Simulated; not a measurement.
# TeSn, PBE: a self-consistent calculation at fixed positions

Program: an electronic-structure code (development build), plane waves with its own PAW datasets. The cell matches entry 1539753 of the Crystallography Open Database, at 1.009 times its volume per atom.

## Input

Lengths are in Å, energies in eV and positions fractional. Keys for the starting density, mixing and convergence are left out.

```yaml
crystal:
  lattice:
    - [0.0, 3.154254, 3.154254]
    - [3.154254, 0.0, 3.154254]
    - [3.154254, 3.154254, 0.0]
  atoms:
    - { symbol: Te, position: [0.5, 0.5, 0.5] }
    - { symbol: Sn, position: [0.0, 0.0, 0.0] }
kpoints:
  mp_grid: { grid: [5, 5, 5], shift: [0.0, 0.0, 0.0] }
magnetization:
  spin_polarized: false
scf:
  occupations: { method: fermi_dirac }
  lower_state_search: "off"
hamiltonian:
  pseudopotentials: { kind: paw }
  xc: pbe
basis:
  ecutwfc: 420
```

## Result

- Free energy: -13004.7326 eV per cell, -6502.3663 eV per atom (its zero depends on the PAW datasets)
- Energy extrapolated to zero smearing: -13004.7302 eV per cell
- Valence electrons: 30
- k-points at the start of the run: 10
- Spin: not polarised

Electrons near each atom are the smooth valence density's integral over a sphere (radii in Å: Te 1.40, Sn 1.40). The spheres may overlap, only waves up to 11 Å⁻¹ are summed, and the values aren't ionic charges.

| Atom | Electrons |
|---|---|
| Te 1 | 14.10 |
| Sn 2 | 12.05 |

Long-wave Fourier components of the smooth valence density, as its integral over the cell times exp(-iG·r), in electrons:

| h k l | d, Å | Re | Im |
|---|---|---|---|
| 0 0 1 | 3.642 | -1.54 | 0.00 |
| 0 1 0 | 3.642 | -1.54 | 0.00 |
| 1 0 0 | 3.642 | -1.54 | 0.00 |
| 1 1 1 | 3.642 | -1.54 | 0.00 |
| 0 1 1 | 3.154 | 18.2 | 0.00 |
| 1 0 1 | 3.154 | 18.2 | 0.00 |
| 1 1 0 | 3.154 | 18.2 | 0.00 |
| 0 1 -1 | 2.230 | 12.9 | 0.00 |
| 1 0 -1 | 2.230 | 12.9 | 0.00 |
| 1 1 2 | 2.230 | 12.9 | 0.00 |
| 1 -1 0 | 2.230 | 12.9 | 0.00 |
| 1 2 1 | 2.230 | 12.9 | 0.00 |
| 2 1 1 | 2.230 | 12.9 | 0.00 |
| 0 1 2 | 1.902 | -0.67 | 0.00 |

This state isn't known to be the ground state.
